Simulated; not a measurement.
# Si2Se2Zr2, a composed functional: a self-consistent calculation at fixed positions

Program: an electronic-structure code (development build), plane waves with its own PAW datasets. The cell is a known structure type with other elements put in, at an estimated volume. It was generated, and needn't be a real material.

## Input

Lengths are in Å, energies in eV and positions fractional. Keys for the starting density, mixing and convergence are left out.

```yaml
crystal:
  lattice:
    - [3.623779, 0.0, 0.0]
    - [0.0, 3.623779, 0.0]
    - [0.0, 0.0, 8.237717]
  atoms:
    - { symbol: Si, position: [0.0, 0.0, 0.0] }
    - { symbol: Si, position: [0.5, 0.5, 0.0] }
    - { symbol: Se, position: [0.0, 0.5, 0.622] }
    - { symbol: Se, position: [0.5, 0.0, 0.378] }
    - { symbol: Zr, position: [0.0, 0.5, 0.271] }
    - { symbol: Zr, position: [0.5, 0.0, 0.729] }
kpoints:
  mp_grid: { grid: [5, 5, 3], shift: [0.5, 0.5, 0.0] }
magnetization:
  spin_polarized: false
scf:
  occupations: { method: gaussian, width: 0.0597 }
  lower_state_search: "off"
hamiltonian:
  pseudopotentials: { kind: paw }
  xc: { exchange: r2scan, correlation: pbe }
basis:
  ecutwfc: 500
```

## Result

- Free energy: -20629.9647 eV per cell, -3438.3274 eV per atom (its zero depends on the PAW datasets)
- Energy extrapolated to zero smearing: -20629.9619 eV per cell
- Valence electrons: 64
- k-points at the start of the run: 12
- Spin: not polarised

Electrons near each atom are the smooth valence density's integral over a sphere (radii in Å: Si 1.40, Se 1.40, Zr 1.40). The spheres may overlap, only waves up to 11 Å⁻¹ are summed, and the values aren't ionic charges.

| Atom | Electrons |
|---|---|
| Si 1 | 3.49 |
| Si 2 | 3.49 |
| Se 3 | 15.37 |
| Se 4 | 15.37 |
| Zr 5 | 10.06 |
| Zr 6 | 10.06 |

Long-wave Fourier components of the smooth valence density, as its integral over the cell times exp(-iG·r), in electrons:

| h k l | d, Å | Re | Im |
|---|---|---|---|
| 0 0 1 | 8.238 | -17.7 | 0.00 |
| 0 0 2 | 4.119 | -10.2 | 0.00 |
| 0 1 1 | 3.317 | 0.00 | -3.07 |
| 0 1 -1 | 3.317 | 0.00 | 3.07 |
| 1 0 1 | 3.317 | 0.00 | 3.07 |
| 1 0 -1 | 3.317 | 0.00 | -3.07 |
| 0 0 3 | 2.746 | 19.1 | 0.00 |
| 0 1 2 | 2.721 | 0.00 | 17.8 |
| 0 1 -2 | 2.721 | 0.00 | -17.8 |
| 1 0 2 | 2.721 | 0.00 | -17.8 |
| 1 0 -2 | 2.721 | 0.00 | 17.8 |
| 1 1 0 | 2.562 | -27.9 | 0.00 |
| 1 -1 0 | 2.562 | -27.9 | 0.00 |
| 1 1 1 | 2.447 | 15.7 | 0.00 |

This state isn't known to be the ground state.
